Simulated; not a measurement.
# S4Sr2, PBEsol: a self-consistent calculation at fixed positions

Program: an electronic-structure code (development build), plane waves with its own PAW datasets. The cell is a known structure type with other elements put in, at an estimated volume. It was generated, and needn't be a real material.

## Input

Lengths are in Å, energies in eV and positions fractional. Keys for the starting density, mixing and convergence are left out.

```yaml
crystal:
  lattice:
    - [0.0, 4.233747, 4.233747]
    - [4.233747, 0.0, 4.233747]
    - [4.233747, 4.233747, 0.0]
  atoms:
    - { symbol: S, position: [0.625, 0.625, 0.625] }
    - { symbol: S, position: [0.125, 0.625, 0.625] }
    - { symbol: S, position: [0.625, 0.625, 0.125] }
    - { symbol: S, position: [0.625, 0.125, 0.625] }
    - { symbol: Sr, position: [0.0, 0.0, 0.0] }
    - { symbol: Sr, position: [0.25, 0.25, 0.25] }
kpoints:
  mp_grid: { grid: [4, 4, 4], shift: [0.0, 0.0, 0.0] }
magnetization:
  spin_polarized: false
scf:
  occupations: { method: gaussian, width: 0.1004 }
  lower_state_search: "off"
hamiltonian:
  pseudopotentials: { kind: paw }
  xc: pbesol
basis:
  ecutwfc: 420
```

## Result

- Free energy: -10526.7788 eV per cell, -1754.4631 eV per atom (its zero depends on the PAW datasets)
- Energy extrapolated to zero smearing: -10526.7593 eV per cell
- Valence electrons: 44
- k-points at the start of the run: 8
- Spin: not polarised

Electrons near each atom are the smooth valence density's integral over a sphere (radii in Å: S 1.32, Sr 1.40). The spheres may overlap, only waves up to 11 Å⁻¹ are summed, and the values aren't ionic charges.

| Atom | Electrons |
|---|---|
| S 1 | 5.01 |
| S 2 | 5.01 |
| S 3 | 5.01 |
| S 4 | 5.01 |
| Sr 5 | 7.93 |
| Sr 6 | 7.93 |

Long-wave Fourier components of the smooth valence density, as the integral over the cell of the density times exp(-iG·r), in electrons:

| h k l | d, Å | Re | Im |
|---|---|---|---|
| 0 0 1 | 4.889 | 0.61 | -0.61 |
| 0 1 0 | 4.889 | 0.61 | -0.61 |
| 1 0 0 | 4.889 | 0.61 | -0.61 |
| 1 1 1 | 4.889 | 0.61 | 0.61 |
| 0 1 -1 | 2.994 | 8.90 | 0.00 |
| 1 0 -1 | 2.994 | 8.90 | 0.00 |
| 1 1 2 | 2.994 | 8.90 | 0.00 |
| 1 2 1 | 2.994 | 8.90 | 0.00 |
| 1 -1 0 | 2.994 | 8.90 | 0.00 |
| 2 1 1 | 2.994 | 8.90 | 0.00 |
| 0 1 2 | 2.553 | 6.41 | 6.41 |
| 0 2 1 | 2.553 | 6.41 | 6.41 |
| 1 0 2 | 2.553 | 6.41 | 6.41 |
| 1 1 -1 | 2.553 | 6.41 | -6.41 |

This state isn't known to be the ground state.
